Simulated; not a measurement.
# Ba2Ni2Sb2F2, r2SCAN +U with spin-orbit coupling: a self-consistent calculation at fixed positions

Program: an electronic-structure code (development build), plane waves with its own PAW datasets. The cell is a known structure type with other elements put in, at an estimated volume. It was generated, and needn't be a real material.

## Input

Lengths are in Å, energies in eV and positions fractional. Keys for the starting density, mixing and convergence are left out.

```yaml
crystal:
  lattice:
    - [4.419515, 0.0, 0.0]
    - [0.0, 4.419515, 0.0]
    - [0.0, 0.0, 9.400349]
  atoms:
    - { symbol: Ba, position: [0.25, 0.25, 0.35865] }
    - { symbol: Ba, position: [0.75, 0.75, 0.64135] }
    - { symbol: Ni, position: [0.25, 0.75, 0.0], spin: 2, spin_axis: [-0.72996, -0.32427, 0.60167] }
    - { symbol: Ni, position: [0.75, 0.25, 0.0], spin: 2, spin_axis: [-0.72996, -0.32427, 0.60167] }
    - { symbol: Sb, position: [0.25, 0.25, 0.81486] }
    - { symbol: Sb, position: [0.75, 0.75, 0.18514] }
    - { symbol: F, position: [0.25, 0.75, 0.5] }
    - { symbol: F, position: [0.75, 0.25, 0.5] }
kpoints:
  mp_grid: { grid: [4, 4, 2], shift: [0.5, 0.5, 0.5] }
magnetization:
  noncollinear: true
  spin_orbit: true
scf:
  occupations: { method: gaussian, width: 0.0783 }
hamiltonian:
  pseudopotentials: { kind: paw_fr }
  xc: r2scan
  hubbard:
    projectors: all-electron-ortho-atomic
    sites: [{ species: Ni, l: d, u_eff: 6.06 }]
basis:
  ecutwfc: 500
```

## Result

- Free energy: -38190.8899 eV per cell, -4773.8612 eV per atom (its zero depends on the PAW datasets)
- Energy extrapolated to zero smearing: -38190.8899 eV per cell
- Valence electrons: 100
- k-points at the start of the run: 32 (the crystal's symmetry wasn't imposed)
- Spin: spinor wavefunctions
- Total spin moment of the cell: about (-1.5, -0.7, 1.2) μB

Electrons near each atom are the smooth valence density's integral over a sphere (radii in Å: Ba 1.40, Ni 1.38, Sb 1.40, F 0.96). The spheres may overlap, only waves up to 11 Å⁻¹ are summed, and the values aren't ionic charges. The spin moments are the program's own, under a smooth weight round each atom that overlaps its neighbours', so an atom can show some of a neighbour's spin and they needn't add up to the total.

| Atom | Electrons | Spin moment (x, y, z), μB |
|---|---|---|
| Ba 1 | 7.39 | 0.00, 0.00, 0.00 |
| Ba 2 | 7.39 | 0.00, 0.00, 0.00 |
| Ni 3 | 17.18 | -0.71, -0.32, 0.58 |
| Ni 4 | 17.18 | -0.71, -0.32, 0.58 |
| Sb 5 | 13.10 | 0.00, 0.00, 0.00 |
| Sb 6 | 13.13 | 0.03, 0.01, -0.03 |
| F 7 | 6.76 | 0.00, 0.00, 0.00 |
| F 8 | 6.76 | 0.00, 0.00, 0.00 |

Eigenvalues of the Hubbard occupation matrices (spin and orbital together):

- Ni 3 3d: 0.02 0.92 0.96 0.97 0.97 0.97 0.98 0.99 0.99 0.99
- Ni 4 3d: 0.02 0.92 0.96 0.97 0.97 0.97 0.98 0.99 0.99 0.99

Long-wave Fourier components of the smooth valence density, as its integral over the cell times exp(-iG·r), in electrons:

| h k l | d, Å | Re | Im |
|---|---|---|---|
| 0 0 1 | 9.400 | 21.3 | -0.01 |
| 0 0 2 | 4.700 | 25.8 | 0.00 |
| 0 1 0 | 4.420 | 0.00 | -0.03 |
| 1 0 0 | 4.420 | 0.00 | -0.03 |
| 0 1 1 | 3.999 | 12.0 | -0.03 |
| 0 1 -1 | 3.999 | -12.0 | -0.03 |
| 1 0 1 | 3.999 | 12.0 | -0.03 |
| 1 0 -1 | 3.999 | -12.0 | -0.03 |
| 0 1 2 | 3.220 | 21.2 | -0.05 |
| 0 1 -2 | 3.220 | -21.2 | -0.05 |
| 1 0 2 | 3.220 | 21.2 | -0.05 |
| 1 0 -2 | 3.220 | -21.2 | -0.05 |
| 0 0 3 | 3.133 | 5.71 | 0.01 |
| 1 1 0 | 3.125 | 13.3 | 0.00 |

This state isn't known to be the ground state.
